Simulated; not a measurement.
# In2Br6, a composed functional: a self-consistent calculation at fixed positions

Program: an electronic-structure code (development build), plane waves with its own PAW datasets. The cell matches entry 1539511 of the Crystallography Open Database, at 1.033 times its volume per atom.

## Input

Lengths are in Å, energies in eV and positions fractional. Keys for the starting density, mixing and convergence are left out.

```yaml
crystal:
  lattice:
    - [6.718758, 0.0, 0.0]
    - [3.359379, -5.884221, 0.0]
    - [2.182029, 0.0, -6.340663]
  atoms:
    - { symbol: In, position: [0.1666, 0.6668, 0.0] }
    - { symbol: In, position: [0.8334, 0.3332, 0.0] }
    - { symbol: Br, position: [0.2309, 0.0, 0.7538] }
    - { symbol: Br, position: [0.7691, 0.0, 0.2462] }
    - { symbol: Br, position: [0.928, 0.6508, 0.7579] }
    - { symbol: Br, position: [0.4212, 0.6508, 0.2421] }
    - { symbol: Br, position: [0.072, 0.3492, 0.2421] }
    - { symbol: Br, position: [0.5788, 0.3492, 0.7579] }
kpoints:
  mp_grid: { grid: [3, 3, 3], shift: [0.0, 0.5, 0.5] }
magnetization:
  spin_polarized: false
scf:
  occupations: { method: fermi_dirac, width: 0.0504 }
  lower_state_search: "off"
hamiltonian:
  pseudopotentials: { kind: paw }
  xc:
    exchange: { pbe: { weight: 1.0, kappa: 0.487, mu: 0.139 } }
    correlation: pbe
basis:
  ecutwfc: 420
```

## Result

- Free energy: -27470.2133 eV per cell, -3433.7767 eV per atom (its zero depends on the PAW datasets)
- Energy extrapolated to zero smearing: -27470.2133 eV per cell
- Valence electrons: 68
- k-points at the start of the run: 10
- Spin: not polarised

Electrons near each atom are the smooth valence density's integral over a sphere (radii in Å: In 1.40, Br 1.40). The spheres may overlap, only waves up to 11 Å⁻¹ are summed, and the values aren't ionic charges.

| Atom | Electrons |
|---|---|
| In 1 | 11.37 |
| In 2 | 11.37 |
| Br 3 | 6.04 |
| Br 4 | 6.04 |
| Br 5 | 6.05 |
| Br 6 | 6.05 |
| Br 7 | 6.05 |
| Br 8 | 6.05 |

Long-wave Fourier components of the smooth valence density, as its integral over the cell times exp(-iG·r), in electrons:

| h k l | d, Å | Re | Im |
|---|---|---|---|
| 0 0 1 | 6.341 | 23.6 | 0.00 |
| 0 1 0 | 5.884 | -12.6 | 0.00 |
| 1 0 0 | 5.590 | 12.1 | 0.00 |
| 1 1 0 | 5.590 | 12.1 | 0.00 |
| 1 0 1 | 4.956 | 11.0 | 0.00 |
| 1 1 1 | 4.956 | 11.0 | 0.00 |
| 0 1 1 | 4.313 | -9.74 | 0.00 |
| 0 1 -1 | 4.313 | -9.74 | 0.00 |
| 1 0 -1 | 3.700 | 8.03 | 0.00 |
| 1 1 -1 | 3.700 | 8.03 | 0.00 |
| 1 2 0 | 3.338 | -15.7 | 0.00 |
| 1 -1 0 | 3.338 | -15.7 | 0.00 |
| 2 1 1 | 3.303 | 16.3 | 0.00 |
| 1 2 1 | 3.187 | 2.97 | 0.00 |

This state isn't known to be the ground state.
